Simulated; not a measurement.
# Fe4In4S4, r2SCAN: a self-consistent calculation at fixed positions

Program: an electronic-structure code (development build), plane waves with its own PAW datasets. The cell is a known structure type with other elements put in, then strained and with its atoms displaced. It was generated, and needn't be a real material.

## Input

Lengths are in Å, energies in eV and positions fractional. Keys for the starting density, mixing and convergence are left out.

```yaml
crystal:
  lattice:
    - [6.116115, 0.005229, -4.9e-05]
    - [0.005151, 6.041072, -0.021145]
    - [2.303952, -0.017915, 5.655805]
  atoms:
    - { symbol: Fe, position: [0.701412, 0.015856, 0.274888] }
    - { symbol: Fe, position: [0.292455, 0.529999, 0.207663] }
    - { symbol: Fe, position: [0.280434, 0.001021, 0.708401] }
    - { symbol: Fe, position: [0.702764, 0.509639, 0.778193] }
    - { symbol: In, position: [0.171981, 0.130486, 0.132497] }
    - { symbol: In, position: [0.86386, 0.627564, 0.374954] }
    - { symbol: In, position: [0.865767, 0.859156, 0.861981] }
    - { symbol: In, position: [0.134152, 0.359737, 0.634237] }
    - { symbol: S, position: [0.64778, 0.129597, 0.696526] }
    - { symbol: S, position: [0.341117, 0.645778, 0.828427] }
    - { symbol: S, position: [0.350044, 0.866987, 0.321464] }
    - { symbol: S, position: [0.655922, 0.364068, 0.157963] }
kpoints:
  mp_grid: { grid: [3, 3, 3], shift: [0.0, 0.0, 0.0] }
magnetization:
  spin_polarized: false
scf:
  occupations: { method: gaussian, width: 0.0255 }
  lower_state_search: "off"
hamiltonian:
  pseudopotentials: { kind: paw }
  xc: r2scan
basis:
  ecutwfc: 500
```

## Result

- Free energy: -44011.1937 eV per cell, -3667.5995 eV per atom (its zero depends on the PAW datasets)
- Energy extrapolated to zero smearing: -44011.1912 eV per cell
- Valence electrons: 140
- k-points at the start of the run: 14
- Spin: not polarised

Electrons near each atom are the smooth valence density's integral over a sphere (radii in Å: Fe 1.40, In 1.40, S 1.32). The spheres may overlap, only waves up to 11 Å⁻¹ are summed, and the values aren't ionic charges.

| Atom | Electrons |
|---|---|
| Fe 1 | 15.82 |
| Fe 2 | 16.01 |
| Fe 3 | 15.98 |
| Fe 4 | 16.03 |
| In 5 | 11.57 |
| In 6 | 11.61 |
| In 7 | 11.67 |
| In 8 | 11.59 |
| S 9 | 5.36 |
| S 10 | 5.44 |
| S 11 | 5.55 |
| S 12 | 5.40 |

Long-wave Fourier components of the smooth valence density, as its integral over the cell times exp(-iG·r), in electrons:

| h k l | d, Å | Re | Im |
|---|---|---|---|
| 0 1 0 | 6.041 | 0.45 | 2.22 |
| 1 0 0 | 5.664 | 0.80 | -1.97 |
| 0 0 1 | 5.656 | 1.01 | 1.13 |
| 1 0 1 | 5.072 | -3.81 | 2.32 |
| 0 1 -1 | 4.143 | 1.17 | 1.18 |
| 1 1 0 | 4.141 | -10.8 | -1.64 |
| 1 -1 0 | 4.123 | 9.00 | -3.05 |
| 0 1 1 | 4.114 | 1.26 | 0.28 |
| 1 -1 1 | 3.889 | 41.7 | 7.84 |
| 1 1 1 | 3.880 | 43.8 | 1.46 |
| 1 0 -1 | 3.410 | -0.89 | -2.99 |
| 2 0 1 | 3.031 | -0.31 | 1.78 |
| 1 0 2 | 3.027 | -22.3 | 0.74 |
| 0 2 0 | 3.021 | 39.7 | -8.32 |

This state isn't known to be the ground state.
